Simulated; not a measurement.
# K2PtCl6, BLYP: a self-consistent calculation at fixed positions

Program: an electronic-structure code (development build), plane waves with its own PAW datasets. The cell matches entry 2105525 of the Crystallography Open Database, at 0.994 times its volume per atom.

## Input

Lengths are in Å, energies in eV and positions fractional. Keys for the starting density, mixing and convergence are left out.

```yaml
crystal:
  lattice:
    - [0.0, 4.82680032, 4.82680032]
    - [4.82680032, 0.0, 4.82680032]
    - [4.82680032, 4.82680032, 0.0]
  atoms:
    - { symbol: K, position: [0.25, 0.25, 0.25] }
    - { symbol: K, position: [0.75, 0.75, 0.75] }
    - { symbol: Pt, position: [0.0, 0.0, 0.0] }
    - { symbol: Cl, position: [0.76074, 0.23926, 0.23926] }
    - { symbol: Cl, position: [0.23926, 0.76074, 0.23926] }
    - { symbol: Cl, position: [0.23926, 0.76074, 0.76074] }
    - { symbol: Cl, position: [0.76074, 0.23926, 0.76074] }
    - { symbol: Cl, position: [0.23926, 0.23926, 0.76074] }
    - { symbol: Cl, position: [0.76074, 0.76074, 0.23926] }
kpoints:
  mp_grid: { grid: [3, 3, 3], shift: [0.0, 0.0, 0.0] }
magnetization:
  spin_polarized: false
scf:
  occupations: { method: cold, width: 0.0462 }
  lower_state_search: "off"
hamiltonian:
  pseudopotentials: { kind: paw }
  xc: blyp
basis:
  ecutwfc: 420
```

## Result

- Free energy: -22154.3198 eV per cell, -2461.5911 eV per atom (its zero depends on the PAW datasets)
- Energy extrapolated to zero smearing: -22154.3198 eV per cell
- Valence electrons: 78
- k-points at the start of the run: 4
- Spin: not polarised

Electrons near each atom are the smooth valence density's integral over a sphere (radii in Å: K 1.40, Pt 1.40, Cl 1.28). The spheres may overlap, only waves up to 11 Å⁻¹ are summed, and the values aren't ionic charges.

| Atom | Electrons |
|---|---|
| K 1 | 7.80 |
| K 2 | 7.80 |
| Pt 3 | 17.25 |
| Cl 4 | 6.26 |
| Cl 5 | 6.26 |
| Cl 6 | 6.26 |
| Cl 7 | 6.26 |
| Cl 8 | 6.26 |
| Cl 9 | 6.26 |

Long-wave Fourier components of the smooth valence density, as its integral over the cell times exp(-iG·r), in electrons:

| h k l | d, Å | Re | Im |
|---|---|---|---|
| 0 0 1 | 5.574 | 17.5 | 0.00 |
| 0 1 0 | 5.574 | 17.5 | 0.00 |
| 1 0 0 | 5.574 | 17.5 | 0.00 |
| 1 1 1 | 5.574 | 17.5 | 0.00 |
| 0 1 1 | 4.827 | 11.5 | 0.00 |
| 1 0 1 | 4.827 | 11.5 | 0.00 |
| 1 1 0 | 4.827 | 11.5 | 0.00 |
| 0 1 -1 | 3.413 | 14.8 | 0.00 |
| 1 0 -1 | 3.413 | 14.8 | 0.00 |
| 1 1 2 | 3.413 | 14.8 | 0.00 |
| 1 2 1 | 3.413 | 14.8 | 0.00 |
| 1 -1 0 | 3.413 | 14.8 | 0.00 |
| 2 1 1 | 3.413 | 14.8 | 0.00 |
| 0 1 2 | 2.911 | 9.99 | 0.00 |

This state isn't known to be the ground state.
